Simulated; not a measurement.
# K2Zn2P2, a composed functional: a self-consistent calculation at fixed positions

Program: an electronic-structure code (development build), plane waves with its own PAW datasets. The cell is a known structure type with other elements put in, at an estimated volume. It was generated, and needn't be a real material.

## Input

Lengths are in Å, energies in eV and positions fractional. Keys for the starting density, mixing and convergence are left out.

```yaml
crystal:
  lattice:
    - [4.104926, 0.0, 0.0]
    - [-2.052463, 3.554973, 0.0]
    - [0.0, 0.0, 9.931398]
  atoms:
    - { symbol: K, position: [0.0, 0.0, 0.0] }
    - { symbol: K, position: [0.0, 0.0, 0.5] }
    - { symbol: Zn, position: [0.3333, 0.6667, 0.75] }
    - { symbol: Zn, position: [0.6666, 0.3333, 0.25] }
    - { symbol: P, position: [0.3333, 0.6667, 0.25] }
    - { symbol: P, position: [0.6666, 0.3333, 0.75] }
kpoints:
  mp_grid: { grid: [3, 3, 1], shift: [0, 0, 0] }
magnetization:
  spin_polarized: false
scf:
  occupations: { method: fermi_dirac }
hamiltonian:
  pseudopotentials: { kind: paw }
  xc:
    exchange: pbe
    correlation: pbe
    exx: [{ coeff: 0.207, omega: 0.436 }, { coeff: 0.105 }]
basis:
  ecutwfc: 420
```

## Result

The hybrid ran on the mesh above. Its free energy and density were then corrected to a 5×5×2 mesh, by adding the change that a PBE run showed between the two meshes.

- Free energy: -11230.3228 eV per cell, -1871.7205 eV per atom (its zero depends on the PAW datasets)
- Valence electrons: 52
- k-points at the start of the run: 4
- Spin: not polarised

Electrons near each atom are the smooth valence density's integral over a sphere (radii in Å: K 1.40, Zn 1.40, P 1.39). The spheres may overlap, only waves up to 11 Å⁻¹ are summed, and the values aren't ionic charges.

| Atom | Electrons |
|---|---|
| K 1 | 7.86 |
| K 2 | 7.86 |
| Zn 3 | 11.39 |
| Zn 4 | 11.39 |
| P 5 | 4.52 |
| P 6 | 4.52 |

Long-wave Fourier components of the smooth valence density, as its integral over the cell times exp(-iG·r), in electrons:

| h k l | d, Å | Re | Im |
|---|---|---|---|
| 0 0 2 | 4.966 | -14.0 | 0.00 |
| 0 1 0 | 3.555 | -0.10 | 0.00 |
| 1 0 0 | 3.555 | -0.10 | 0.00 |
| 1 -1 0 | 3.555 | -0.10 | 0.00 |
| 0 1 1 | 3.347 | -11.4 | 0.00 |
| 0 1 -1 | 3.347 | 11.4 | 0.00 |
| 1 0 1 | 3.347 | 11.4 | 0.00 |
| 1 0 -1 | 3.347 | -11.4 | 0.00 |
| 1 -1 1 | 3.347 | -11.4 | 0.00 |
| 1 -1 -1 | 3.347 | 11.4 | 0.00 |
| 0 1 2 | 2.891 | 19.7 | 0.00 |
| 0 1 -2 | 2.891 | 19.7 | 0.00 |
| 1 0 2 | 2.891 | 19.7 | 0.00 |
| 1 0 -2 | 2.891 | 19.7 | 0.00 |

This state isn't known to be the ground state.
